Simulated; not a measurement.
# P2K4Zn, PBE: a self-consistent calculation at fixed positions

Program: an electronic-structure code (development build), plane waves with its own PAW datasets. The cell is a known structure type with other elements put in, at an estimated volume. It was generated, and needn't be a real material.

## Input

Lengths are in Å, energies in eV and positions fractional. Keys for the starting density, mixing and convergence are left out.

```yaml
crystal:
  lattice:
    - [5.667375, 0.0, 0.0]
    - [-2.833687, 4.90809, 0.0]
    - [0.0, -3.272057, 8.496325]
  atoms:
    - { symbol: P, position: [0.07885, 0.1577, 0.23655] }
    - { symbol: P, position: [0.92115, 0.8423, 0.76345] }
    - { symbol: K, position: [0.37662, 0.75324, 0.12986] }
    - { symbol: K, position: [0.62338, 0.24676, 0.87014] }
    - { symbol: K, position: [0.20862, 0.41724, 0.62586] }
    - { symbol: K, position: [0.79138, 0.58276, 0.37414] }
    - { symbol: Zn, position: [0.0, 0.0, 0.0] }
kpoints:
  mp_grid: { grid: [4, 4, 2], shift: [0.0, 0.5, 0.0] }
magnetization:
  spin_polarized: false
scf:
  occupations: { method: gaussian, width: 0.0676 }
  lower_state_search: "off"
hamiltonian:
  pseudopotentials: { kind: paw }
  xc: pbe
basis:
  ecutwfc: 420
```

## Result

- Free energy: -10983.7891 eV per cell, -1569.1127 eV per atom (its zero depends on the PAW datasets)
- Energy extrapolated to zero smearing: -10983.7891 eV per cell
- Valence electrons: 58
- k-points at the start of the run: 12
- Spin: not polarised

Electrons near each atom are the smooth valence density's integral over a sphere (radii in Å: P 1.39, K 1.40, Zn 1.40). The spheres may overlap, only waves up to 11 Å⁻¹ are summed, and the values aren't ionic charges.

| Atom | Electrons |
|---|---|
| P 1 | 4.65 |
| P 2 | 4.65 |
| K 3 | 7.83 |
| K 4 | 7.83 |
| K 5 | 7.83 |
| K 6 | 7.83 |
| Zn 7 | 11.98 |

Long-wave Fourier components of the smooth valence density, as its integral over the cell times exp(-iG·r), in electrons:

| h k l | d, Å | Re | Im |
|---|---|---|---|
| 0 0 1 | 8.496 | 11.9 | 0.00 |
| 0 1 -1 | 4.820 | 10.5 | 0.00 |
| 1 -1 0 | 4.820 | 10.5 | 0.00 |
| 1 0 0 | 4.820 | 10.5 | 0.00 |
| 0 1 0 | 4.580 | 2.58 | 0.00 |
| 1 0 -1 | 4.580 | 2.58 | 0.00 |
| 1 -1 1 | 4.580 | 2.58 | 0.00 |
| 0 0 2 | 4.248 | 2.23 | 0.00 |
| 0 1 -2 | 3.888 | 1.08 | 0.00 |
| 1 -1 -1 | 3.888 | 1.08 | 0.00 |
| 1 0 1 | 3.888 | 1.08 | 0.00 |
| 1 0 -2 | 3.536 | 24.8 | 0.00 |
| 1 -1 2 | 3.536 | 24.8 | 0.00 |
| 0 1 1 | 3.536 | 24.8 | 0.00 |

This state isn't known to be the ground state.
